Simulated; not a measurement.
# MgSb, a composed functional: a self-consistent calculation at fixed positions

Program: an electronic-structure code (development build), plane waves with its own PAW datasets. The cell is a known structure type with other elements put in, then strained and with its atoms displaced. It was generated, and needn't be a real material.

## Input

Lengths are in Å, energies in eV and positions fractional. Keys for the starting density, mixing and convergence are left out.

```yaml
crystal:
  lattice:
    - [0.043421, 3.25874, 3.138503]
    - [3.199001, 0.029065, 3.152858]
    - [3.177524, 3.251619, 0.050542]
  atoms:
    - { symbol: Mg, position: [0.014683, 0.9904, 0.018196] }
    - { symbol: Sb, position: [0.29331, 0.247506, 0.22051] }
kpoints:
  mp_grid: { grid: [5, 5, 5], shift: [0.0, 0.0, 0.5] }
magnetization:
  spin_polarized: false
scf:
  occupations: { method: fermi_dirac }
  lower_state_search: "off"
hamiltonian:
  pseudopotentials: { kind: paw }
  xc: { exchange: rpw86, correlation: none }
basis:
  ecutwfc: 420
```

## Result

- Free energy: -8381.6733 eV per cell, -4190.8367 eV per atom (its zero depends on the PAW datasets)
- Energy extrapolated to zero smearing: -8381.6396 eV per cell
- Valence electrons: 25
- k-points at the start of the run: 63
- Spin: not polarised

Electrons near each atom are the smooth valence density's integral over a sphere (radii in Å: Mg 1.40, Sb 1.40). The spheres may overlap, only waves up to 11 Å⁻¹ are summed, and the values aren't ionic charges.

| Atom | Electrons |
|---|---|
| Mg 1 | 9.04 |
| Sb 2 | 13.20 |

Long-wave Fourier components of the smooth valence density, as its integral over the cell times exp(-iG·r), in electrons:

| h k l | d, Å | Re | Im |
|---|---|---|---|
| 1 1 1 | 3.714 | 8.36 | 9.27 |
| 0 1 0 | 3.669 | 7.81 | -9.87 |
| 1 0 0 | 3.646 | 4.84 | -10.6 |
| 0 0 1 | 3.634 | 9.50 | -11.0 |
| 1 0 1 | 3.240 | -2.24 | -0.68 |
| 0 1 1 | 3.166 | -1.84 | -2.25 |
| 1 1 0 | 3.120 | -1.66 | 2.11 |
| 1 1 2 | 2.272 | 12.7 | -0.84 |
| 2 1 1 | 2.260 | 12.3 | -3.70 |
| 1 -1 0 | 2.257 | 12.5 | -2.82 |
| 1 2 1 | 2.245 | 12.8 | -0.90 |
| 0 1 -1 | 2.235 | 12.6 | -0.05 |
| 1 0 -1 | 2.200 | 12.0 | -2.74 |
| 2 1 2 | 1.957 | 4.42 | -7.49 |

This state isn't known to be the ground state.
